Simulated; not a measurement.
# F6Cs2CrYb, PBE: a self-consistent calculation at fixed positions

Program: an electronic-structure code (development build), plane waves with its own PAW datasets. The cell is a known structure type with other elements put in, at an estimated volume. It was generated, and needn't be a real material.

## Input

Lengths are in Å, energies in eV and positions fractional. Keys for the starting density, mixing and convergence are left out.

```yaml
crystal:
  lattice:
    - [0.0, 5.9783057, 0.0]
    - [5.9783057, 0.0, 0.0]
    - [2.98915335, 2.98915335, -4.38223718]
  atoms:
    - { symbol: F, position: [0.218, 0.218, 0.564] }
    - { symbol: F, position: [0.782, 0.782, 0.436] }
    - { symbol: F, position: [0.21, 0.21, 0.0] }
    - { symbol: F, position: [0.21, 0.79, 0.0] }
    - { symbol: F, position: [0.79, 0.79, 0.0] }
    - { symbol: F, position: [0.79, 0.21, 0.0] }
    - { symbol: Cs, position: [0.25, 0.75, 0.5] }
    - { symbol: Cs, position: [0.75, 0.25, 0.5] }
    - { symbol: Cr, position: [0.0, 0.0, 0.0] }
    - { symbol: Yb, position: [0.5, 0.5, 0.0] }
kpoints:
  mp_grid: { grid: [4, 4, 4], shift: [0.0, 0.0, 0.5] }
magnetization:
  spin_polarized: true
scf:
  occupations: { method: fermi_dirac }
hamiltonian:
  pseudopotentials: { kind: paw }
  xc: pbe
basis:
  ecutwfc: 420
```

## Result

- Free energy: -33372.5506 eV per cell, -3337.2551 eV per atom (its zero depends on the PAW datasets)
- Energy extrapolated to zero smearing: -33372.5058 eV per cell
- Valence electrons: 98
- k-points at the start of the run: 32 (the crystal's symmetry wasn't imposed)
- Spin: collinear
- Total spin moment of the cell: about 3.7 μB

Electrons near each atom are the smooth valence density's integral over a sphere (radii in Å: F 0.96, Cs 1.40, Cr 1.40, Yb 1.40). The spheres may overlap, only waves up to 11 Å⁻¹ are summed, and the values aren't ionic charges. The spin moments are the program's own, from other spheres that don't overlap.

| Atom | Electrons | Spin moment, μB |
|---|---|---|
| F 1 | 6.75 | 0.03 |
| F 2 | 6.75 | 0.03 |
| F 3 | 6.80 | 0.03 |
| F 4 | 6.80 | 0.03 |
| F 5 | 6.80 | 0.03 |
| F 6 | 6.80 | 0.03 |
| Cs 7 | 6.75 | 0.02 |
| Cs 8 | 6.75 | 0.02 |
| Cr 9 | 15.78 | 2.43 |
| Yb 10 | 22.10 | 0.03 |

Long-wave Fourier components of the smooth valence density, as its integral over the cell times exp(-iG·r), in electrons:

| h k l | d, Å | Re | Im |
|---|---|---|---|
| 0 1 1 | 4.939 | 0.41 | 0.00 |
| 1 0 1 | 4.939 | 0.41 | 0.00 |
| 0 1 0 | 4.939 | 0.41 | 0.00 |
| 1 0 0 | 4.939 | 0.41 | 0.00 |
| 0 0 1 | 4.382 | 34.0 | 0.00 |
| 1 -1 0 | 4.227 | 34.5 | 0.00 |
| 1 1 1 | 4.227 | 34.5 | 0.00 |
| 1 1 2 | 3.042 | 23.4 | 0.00 |
| 1 -1 1 | 3.042 | 23.4 | 0.00 |
| 1 -1 -1 | 3.042 | 23.4 | 0.00 |
| 1 1 0 | 3.042 | 23.4 | 0.00 |
| 0 2 1 | 2.989 | 23.6 | 0.00 |
| 2 0 1 | 2.989 | 23.6 | 0.00 |
| 0 1 2 | 2.625 | -7.40 | 0.00 |

This state isn't known to be the ground state.
